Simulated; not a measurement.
# Br6Ti2, a composed functional: a self-consistent calculation at fixed positions

Program: an electronic-structure code (development build), plane waves with its own PAW datasets. The cell matches entry 1535702 of the Crystallography Open Database, at 1.028 times its volume per atom.

## Input

Lengths are in Å, energies in eV and positions fractional. Keys for the starting density, mixing and convergence are left out.

```yaml
crystal:
  lattice:
    - [6.48337, 0.0, 0.0]
    - [3.236962, 5.63379, 0.0]
    - [3.223115, 1.875918, 6.278887]
  atoms:
    - { symbol: Br, position: [0.0811, 0.9236, 0.7583] }
    - { symbol: Br, position: [0.9189, 0.0764, 0.2417] }
    - { symbol: Br, position: [0.2616, 0.4197, 0.2432] }
    - { symbol: Br, position: [0.7384, 0.5803, 0.7568] }
    - { symbol: Ti, position: [0.337, 0.8255, 0.9986] }
    - { symbol: Ti, position: [0.663, 0.1745, 0.0014] }
    - { symbol: Br, position: [0.5758, 0.7632, 0.2417] }
    - { symbol: Br, position: [0.4242, 0.2368, 0.7583] }
kpoints:
  mp_grid: { grid: [2, 2, 2], shift: [0, 0, 0] }
magnetization:
  spin_polarized: false
scf:
  occupations: { method: fermi_dirac }
hamiltonian:
  pseudopotentials: { kind: paw }
  xc:
    exchange: hjs_pbesol
    correlation: pbesol
    exx: { coeff: 0.271, omega: 0.211 }
basis:
  ecutwfc: 420
```

## Result

The hybrid ran on the mesh above. Its free energy and density were then corrected to a 4×4×3 mesh, by adding the change that a PBEsol run showed between the two meshes.

- Free energy: -21489.0562 eV per cell, -2686.1320 eV per atom (its zero depends on the PAW datasets)
- Valence electrons: 66
- k-points at the start of the run: 8
- Spin: not polarised

Electrons near each atom are the smooth valence density's integral over a sphere (radii in Å: Br 1.40, Ti 1.40). The spheres may overlap, only waves up to 11 Å⁻¹ are summed, and the values aren't ionic charges.

| Atom | Electrons |
|---|---|
| Br 1 | 6.10 |
| Br 2 | 6.10 |
| Br 3 | 6.11 |
| Br 4 | 6.11 |
| Ti 5 | 10.61 |
| Ti 6 | 10.61 |
| Br 7 | 6.10 |
| Br 8 | 6.10 |

Long-wave Fourier components of the smooth valence density, as its integral over the cell times exp(-iG·r), in electrons:

| h k l | d, Å | Re | Im |
|---|---|---|---|
| 0 0 1 | 6.279 | 22.3 | 0.00 |
| 0 1 0 | 5.398 | 9.89 | 0.00 |
| 1 0 0 | 5.390 | -11.1 | 0.00 |
| 1 1 1 | 5.380 | 11.4 | 0.00 |
| 0 1 1 | 4.834 | 9.00 | 0.00 |
| 1 1 0 | 4.830 | 10.2 | 0.00 |
| 1 0 1 | 4.822 | -10.1 | 0.00 |
| 1 0 -1 | 3.614 | -8.06 | 0.00 |
| 0 1 -1 | 3.614 | 7.13 | 0.00 |
| 1 1 2 | 3.604 | 8.22 | 0.00 |
| 1 -1 0 | 3.251 | -5.49 | 0.00 |
| 1 2 1 | 3.249 | 5.33 | 0.00 |
| 2 1 1 | 3.242 | -5.38 | 0.00 |
| 0 0 2 | 3.139 | -3.65 | 0.00 |

This state isn't known to be the ground state.
